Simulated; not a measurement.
# Pt6B2Pr2, PBE: a self-consistent calculation at fixed positions

Program: an electronic-structure code (development build), plane waves with its own PAW datasets. The cell is strained, with displaced atoms. It was generated, and needn't be a real material.

## Input

Lengths are in Å, energies in eV and positions fractional. Keys for the starting density, mixing and convergence are left out.

```yaml
crystal:
  lattice:
    - [3.917492, -0.001428, -4.960636]
    - [0.013866, 3.917839, 0.012073]
    - [3.927157, 0.02916, 4.968265]
  atoms:
    - { symbol: Pt, position: [0.252036, 0.544631, 0.773674] }
    - { symbol: Pt, position: [0.729886, 0.47543, 0.258729] }
    - { symbol: Pt, position: [0.978049, 0.011357, 0.477735] }
    - { symbol: Pt, position: [0.48565, 0.015257, 0.997297] }
    - { symbol: B, position: [0.412877, 0.487855, 0.089084] }
    - { symbol: B, position: [0.881632, 0.441611, 0.579599] }
    - { symbol: Pr, position: [0.004783, 0.034951, 0.989949] }
    - { symbol: Pr, position: [0.486081, 0.016727, 0.478234] }
    - { symbol: Pt, position: [0.208965, 0.518042, 0.297354] }
    - { symbol: Pt, position: [0.684099, 0.50543, 0.800899] }
kpoints:
  mp_grid: { grid: [3, 5, 3], shift: [0.0, 0.5, 0.5] }
magnetization:
  spin_polarized: true
scf:
  occupations: { method: fermi_dirac }
hamiltonian:
  pseudopotentials: { kind: paw }
  xc: pbe
basis:
  ecutwfc: 420
```

## Result

- Free energy: -89325.6724 eV per cell, -8932.5672 eV per atom (its zero depends on the PAW datasets)
- Energy extrapolated to zero smearing: -89325.4778 eV per cell
- Valence electrons: 140
- k-points at the start of the run: 23
- Spin: collinear
- Total spin moment of the cell: about 3.9 μB

Electrons near each atom are the smooth valence density's integral over a sphere (radii in Å: Pt 1.40, B 1.15, Pr 1.40). The spheres may overlap, only waves up to 11 Å⁻¹ are summed, and the values aren't ionic charges. The spin moments are the program's own, from other spheres that don't overlap.

| Atom | Electrons | Spin moment, μB |
|---|---|---|
| Pt 1 | 17.29 | -0.02 |
| Pt 2 | 17.45 | -0.01 |
| Pt 3 | 17.30 | 0.00 |
| Pt 4 | 17.41 | 0.00 |
| B 5 | 3.64 | 0.00 |
| B 6 | 3.33 | 0.00 |
| Pr 7 | 10.61 | 1.89 |
| Pr 8 | 10.69 | 1.83 |
| Pt 9 | 17.38 | -0.03 |
| Pt 10 | 17.32 | -0.04 |

Long-wave Fourier components of the smooth valence density, as its integral over the cell times exp(-iG·r), in electrons:

| h k l | d, Å | Re | Im |
|---|---|---|---|
| 0 0 1 | 6.161 | 1.96 | -3.07 |
| 1 0 0 | 6.149 | -4.88 | -1.02 |
| 1 0 -1 | 4.964 | -18.4 | 6.43 |
| 1 0 1 | 3.922 | -14.5 | -5.41 |
| 0 1 0 | 3.918 | -14.2 | -2.00 |
| 0 1 1 | 3.320 | -5.43 | -1.65 |
| 1 1 0 | 3.307 | 9.77 | -0.44 |
| 1 -1 0 | 3.302 | -2.73 | 0.35 |
| 0 1 -1 | 3.292 | 2.68 | 1.05 |
| 1 -1 -1 | 3.085 | -4.47 | -9.05 |
| 0 0 2 | 3.080 | -5.41 | 20.6 |
| 2 0 0 | 3.075 | -5.33 | -7.68 |
| 1 1 -1 | 3.066 | -7.67 | -8.57 |
| 1 0 -2 | 3.051 | 0.60 | -0.38 |

This state isn't known to be the ground state. An open f shell has many self-consistent states, and a run often ends in a higher one.
